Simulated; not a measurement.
# IrSrBr3, a composed functional: a self-consistent calculation at fixed positions

Program: an electronic-structure code (development build), plane waves with its own PAW datasets. The cell is a known structure type with other elements put in, at an estimated volume. It was generated, and needn't be a real material.

## Input

Lengths are in Å, energies in eV and positions fractional. Keys for the starting density, mixing and convergence are left out.

```yaml
crystal:
  lattice:
    - [5.065116, 0.0, 0.0]
    - [0.0, 5.065116, 0.0]
    - [0.0, 0.0, 5.065116]
  atoms:
    - { symbol: Ir, position: [0.0, 0.0, 0.0], spin: 1.0 }
    - { symbol: Sr, position: [0.5, 0.5, 0.5], spin: 0.0 }
    - { symbol: Br, position: [0.5, 0.0, 0.0], spin: 0.0 }
    - { symbol: Br, position: [0.0, 0.5, 0.0], spin: 0.0 }
    - { symbol: Br, position: [0.0, 0.0, 0.5], spin: 0.0 }
kpoints:
  mp_grid: { grid: [4, 4, 4], shift: [0, 0, 0] }
magnetization:
  spin_polarized: true
scf:
  occupations: { method: fermi_dirac }
hamiltonian:
  pseudopotentials: { kind: paw }
  xc:
    exchange: hjs_pbesol
    correlation: pbesol
    exx: { coeff: 0.233, omega: 0.224 }
basis:
  ecutwfc: 420
```

## Result

- Free energy: -23596.2040 eV per cell, -4719.2408 eV per atom (its zero depends on the PAW datasets)
- Energy extrapolated to zero smearing: -23596.1806 eV per cell
- Valence electrons: 48
- k-points at the start of the run: 10
- Spin: collinear
- Total spin moment of the cell: about 0.5 μB

Electrons near each atom are the smooth valence density's integral over a sphere (radii in Å: Ir 1.40, Sr 1.40, Br 1.40). The spheres may overlap, only waves up to 11 Å⁻¹ are summed, and the values aren't ionic charges. The spin moments are the program's own, from other spheres that don't overlap.

| Atom | Electrons | Spin moment, μB |
|---|---|---|
| Ir 1 | 16.16 | 0.33 |
| Sr 2 | 7.83 | 0.00 |
| Br 3 | 6.24 | 0.03 |
| Br 4 | 6.24 | 0.03 |
| Br 5 | 6.24 | 0.03 |

Long-wave Fourier components of the smooth valence density, as its integral over the cell times exp(-iG·r), in electrons:

| h k l | d, Å | Re | Im |
|---|---|---|---|
| 0 0 1 | 5.065 | 12.2 | 0.00 |
| 0 1 0 | 5.065 | 12.2 | 0.00 |
| 1 0 0 | 5.065 | 12.2 | 0.00 |
| 0 1 1 | 3.582 | 13.3 | 0.00 |
| 0 1 -1 | 3.582 | 13.3 | 0.00 |
| 1 0 1 | 3.582 | 13.3 | 0.00 |
| 1 0 -1 | 3.582 | 13.3 | 0.00 |
| 1 1 0 | 3.582 | 13.3 | 0.00 |
| 1 -1 0 | 3.582 | 13.3 | 0.00 |
| 1 1 1 | 2.924 | -2.75 | 0.00 |
| 1 1 -1 | 2.924 | -2.75 | 0.00 |
| 1 -1 1 | 2.924 | -2.75 | 0.00 |
| 1 -1 -1 | 2.924 | -2.75 | 0.00 |
| 0 0 2 | 2.533 | 17.7 | 0.00 |

This state isn't known to be the ground state.
